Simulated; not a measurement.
# C2N2H3, a composed functional: a self-consistent calculation at fixed positions

Program: an electronic-structure code (development build), plane waves with its own PAW datasets. The system is an isolated atom, molecule or cluster in a periodic box.

## Input

Lengths are in Å, energies in eV and positions fractional. Keys for the starting density, mixing and convergence are left out.

```yaml
crystal:
  lattice:
    - [9.923021, 0.0, 0.0]
    - [0.0, 11.841778, 0.0]
    - [0.0, 0.0, 12.405656]
  atoms:
    - { symbol: C, position: [0.504164804, 0.43923316, 0.624735989], spin: 1.0 }
    - { symbol: "N", position: [0.513690611, 0.449946578, 0.508468412] }
    - { symbol: C, position: [0.541125016, 0.547085726, 0.463606325] }
    - { symbol: "N", position: [0.568020671, 0.638436502, 0.428769397] }
    - { symbol: H, position: [0.429013345, 0.488503081, 0.658009892] }
    - { symbol: H, position: [0.494963293, 0.350683542, 0.64077469] }
    - { symbol: H, position: [0.570986655, 0.649316458, 0.341990108] }
kpoints:
  mp_grid: { grid: [1, 1, 1], shift: [0.0, 0.0, 0.0] }
magnetization:
  spin_polarized: true
scf:
  occupations: { method: gaussian, width: 0.0108 }
hamiltonian:
  pseudopotentials: { kind: paw }
  xc: { exchange: slater, correlation: lyp }
basis:
  ecutwfc: 420
```

## Result

- Free energy: -1251.7367 eV per cell, -178.8195 eV per atom (its zero depends on the PAW datasets)
- Energy extrapolated to zero smearing: -1251.7367 eV per cell
- Valence electrons: 21
- k-points at the start of the run: 1
- Spin: collinear
- Total spin moment of the cell: about 1.0 μB

Electrons near each atom are the smooth valence density's integral over a sphere (radii in Å: C 1.06, N 1.02, H 0.66). The spheres may overlap, only waves up to 11 Å⁻¹ are summed, and the values aren't ionic charges. The spin moments are the program's own, from other spheres that don't overlap.

| Atom | Electrons | Spin moment, μB |
|---|---|---|
| C 1 | 4.38 | 0.13 |
| N 2 | 5.29 | 0.04 |
| C 3 | 5.04 | 0.02 |
| N 4 | 5.44 | 0.03 |
| H 5 | 0.92 | 0.01 |
| H 6 | 0.88 | 0.00 |
| H 7 | 0.78 | 0.00 |

Long-wave Fourier components of the smooth valence density, as its integral over the cell times exp(-iG·r), in electrons:

| h k l | d, Å | Re | Im |
|---|---|---|---|
| 0 0 1 | 12.406 | -17.5 | 0.87 |
| 0 1 0 | 11.842 | -17.1 | 1.72 |
| 1 0 0 | 9.923 | -19.2 | 3.48 |
| 0 1 1 | 8.566 | 18.4 | -3.14 |
| 0 1 -1 | 8.566 | 10.3 | -0.35 |
| 1 0 1 | 7.749 | 17.6 | -4.16 |
| 1 0 -1 | 7.749 | 14.5 | -2.13 |
| 1 1 0 | 7.606 | 13.8 | -3.69 |
| 1 -1 0 | 7.606 | 17.7 | -1.22 |
| 1 1 1 | 6.484 | -16.3 | 5.92 |
| 1 1 -1 | 6.484 | -6.89 | 1.28 |
| 1 -1 1 | 6.484 | -12.3 | 1.49 |
| 1 -1 -1 | 6.484 | -17.4 | 0.43 |
| 0 0 2 | 6.203 | 9.79 | 0.20 |

This state isn't known to be the ground state.
